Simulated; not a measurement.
# Cs3AlF6, PBE: a self-consistent calculation at fixed positions

Program: an electronic-structure code (development build), plane waves with its own PAW datasets. The cell is strained, with displaced atoms. It was generated, and needn't be a real material.

## Input

Lengths are in Å, energies in eV and positions fractional. Keys for the starting density, mixing and convergence are left out.

```yaml
crystal:
  lattice:
    - [-0.011536, 4.518534, 4.617534]
    - [4.540554, -0.036748, 4.642746]
    - [4.540099, 4.543291, -0.036292]
  atoms:
    - { symbol: Cs, position: [0.241227, 0.232799, 0.261166] }
    - { symbol: Cs, position: [0.755448, 0.721559, 0.776778] }
    - { symbol: Cs, position: [0.006784, 0.010153, 0.989847] }
    - { symbol: Al, position: [0.461235, 0.517246, 0.508249] }
    - { symbol: F, position: [0.31626, 0.692288, 0.293897] }
    - { symbol: F, position: [0.313216, 0.669049, 0.678101] }
    - { symbol: F, position: [0.6885, 0.309927, 0.703833] }
    - { symbol: F, position: [0.653476, 0.343806, 0.283924] }
    - { symbol: F, position: [0.313541, 0.316726, 0.694826] }
    - { symbol: F, position: [0.750409, 0.635661, 0.304203] }
kpoints:
  mp_grid: { grid: [4, 4, 4], shift: [0.0, 0.0, 0.0] }
magnetization:
  spin_polarized: false
scf:
  occupations: { method: fermi_dirac }
  lower_state_search: "off"
hamiltonian:
  pseudopotentials: { kind: paw }
  xc: pbe
basis:
  ecutwfc: 420
```

## Result

- Free energy: -22411.5993 eV per cell, -2241.1599 eV per atom (its zero depends on the PAW datasets)
- Energy extrapolated to zero smearing: -22411.5993 eV per cell
- Valence electrons: 72
- k-points at the start of the run: 36
- Spin: not polarised

Electrons near each atom are the smooth valence density's integral over a sphere (radii in Å: Cs 1.40, Al 1.40, F 0.96). The spheres may overlap, only waves up to 11 Å⁻¹ are summed, and the values aren't ionic charges.

| Atom | Electrons |
|---|---|
| Cs 1 | 6.69 |
| Cs 2 | 6.69 |
| Cs 3 | 6.73 |
| Al 4 | 7.32 |
| F 5 | 6.82 |
| F 6 | 6.90 |
| F 7 | 6.74 |
| F 8 | 6.77 |
| F 9 | 6.83 |
| F 10 | 6.72 |

Long-wave Fourier components of the smooth valence density, as its integral over the cell times exp(-iG·r), in electrons:

| h k l | d, Å | Re | Im |
|---|---|---|---|
| 0 1 0 | 5.313 | -14.7 | -1.10 |
| 0 0 1 | 5.312 | -7.36 | -0.20 |
| 1 0 0 | 5.274 | -8.97 | -0.55 |
| 1 1 1 | 5.257 | -10.5 | -0.95 |
| 1 1 0 | 4.648 | 12.5 | -1.06 |
| 1 0 1 | 4.549 | 10.9 | 1.89 |
| 0 1 1 | 4.546 | 13.1 | 0.83 |
| 0 1 -1 | 3.273 | 5.81 | -1.36 |
| 1 0 -1 | 3.254 | 4.93 | 2.59 |
| 1 2 1 | 3.246 | 9.23 | -1.04 |
| 2 1 1 | 3.229 | 3.98 | 6.05 |
| 1 -1 0 | 3.220 | 6.86 | -5.13 |
| 1 1 2 | 3.211 | 4.35 | -3.53 |
| 1 1 -1 | 2.803 | 5.98 | -0.89 |

This state isn't known to be the ground state.
